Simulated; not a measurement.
# F6Sb2O6, PBE: a self-consistent calculation at fixed positions

Program: an electronic-structure code (development build), plane waves with its own PAW datasets. The cell is a known structure type with other elements put in, then strained and with its atoms displaced. It was generated, and needn't be a real material.

## Input

Lengths are in Å, energies in eV and positions fractional. Keys for the starting density, mixing and convergence are left out.

```yaml
crystal:
  lattice:
    - [-0.007156, 3.317591, 0.014804]
    - [5.557289, -1.670872, 0.014265]
    - [-0.882198, 1.621306, -8.821184]
  atoms:
    - { symbol: F, position: [0.120922, 0.817797, 0.557748] }
    - { symbol: F, position: [0.913657, 0.185666, 0.450903] }
    - { symbol: F, position: [0.331503, 0.86893, 0.190276] }
    - { symbol: F, position: [0.679114, 0.091746, 0.791635] }
    - { symbol: F, position: [0.838936, 0.648056, 0.911213] }
    - { symbol: F, position: [0.084924, 0.326273, 0.108659] }
    - { symbol: Sb, position: [0.394099, 0.446159, 0.700173] }
    - { symbol: Sb, position: [0.600459, 0.566305, 0.331052] }
    - { symbol: O, position: [0.313478, 0.045291, 0.408863] }
    - { symbol: O, position: [0.671724, 0.974214, 0.59252] }
    - { symbol: O, position: [0.353335, 0.707795, 0.020194] }
    - { symbol: O, position: [0.699828, 0.325181, 0.97741] }
    - { symbol: O, position: [0.960989, 0.081686, 0.194597] }
    - { symbol: O, position: [0.043448, 0.925424, 0.792505] }
kpoints:
  mp_grid: { grid: [6, 3, 2], shift: [0.0, 0.5, 0.0] }
magnetization:
  spin_polarized: false
scf:
  occupations: { method: fermi_dirac }
  lower_state_search: "off"
hamiltonian:
  pseudopotentials: { kind: paw }
  xc: pbe
basis:
  ecutwfc: 420
```

## Result

- Free energy: -21174.1065 eV per cell, -1512.4362 eV per atom (its zero depends on the PAW datasets)
- Energy extrapolated to zero smearing: -21173.8431 eV per cell
- Valence electrons: 108
- k-points at the start of the run: 20
- Spin: not polarised

Electrons near each atom are the smooth valence density's integral over a sphere (radii in Å: F 0.96, Sb 1.40, O 0.95). The spheres may overlap, only waves up to 11 Å⁻¹ are summed, and the values aren't ionic charges.

| Atom | Electrons |
|---|---|
| F 1 | 6.55 |
| F 2 | 6.55 |
| F 3 | 6.52 |
| F 4 | 6.50 |
| F 5 | 6.50 |
| F 6 | 6.51 |
| Sb 7 | 12.61 |
| Sb 8 | 12.60 |
| O 9 | 5.28 |
| O 10 | 5.28 |
| O 11 | 5.25 |
| O 12 | 5.21 |
| O 13 | 5.27 |
| O 14 | 5.24 |

Long-wave Fourier components of the smooth valence density, as its integral over the cell times exp(-iG·r), in electrons:

| h k l | d, Å | Re | Im |
|---|---|---|---|
| 0 0 1 | 8.825 | -3.16 | 1.24 |
| 0 1 0 | 5.524 | 1.72 | 1.02 |
| 0 1 -1 | 4.916 | -8.82 | 0.32 |
| 0 1 1 | 4.480 | -7.53 | 0.58 |
| 0 0 2 | 4.412 | -5.23 | 0.29 |
| 0 1 -2 | 3.635 | 2.35 | 5.07 |
| 0 1 2 | 3.287 | -1.21 | -3.14 |
| 1 0 0 | 3.144 | -2.39 | 1.10 |
| 1 -1 1 | 3.143 | -4.57 | 1.64 |
| 1 -1 0 | 3.120 | 5.63 | 3.11 |
| 1 0 1 | 3.102 | -0.74 | 0.61 |
| 0 0 3 | 2.942 | 1.15 | -5.61 |
| 1 0 -1 | 2.838 | 7.93 | 3.44 |
| 1 -1 2 | 2.824 | 1.32 | 2.97 |

This state isn't known to be the ground state.
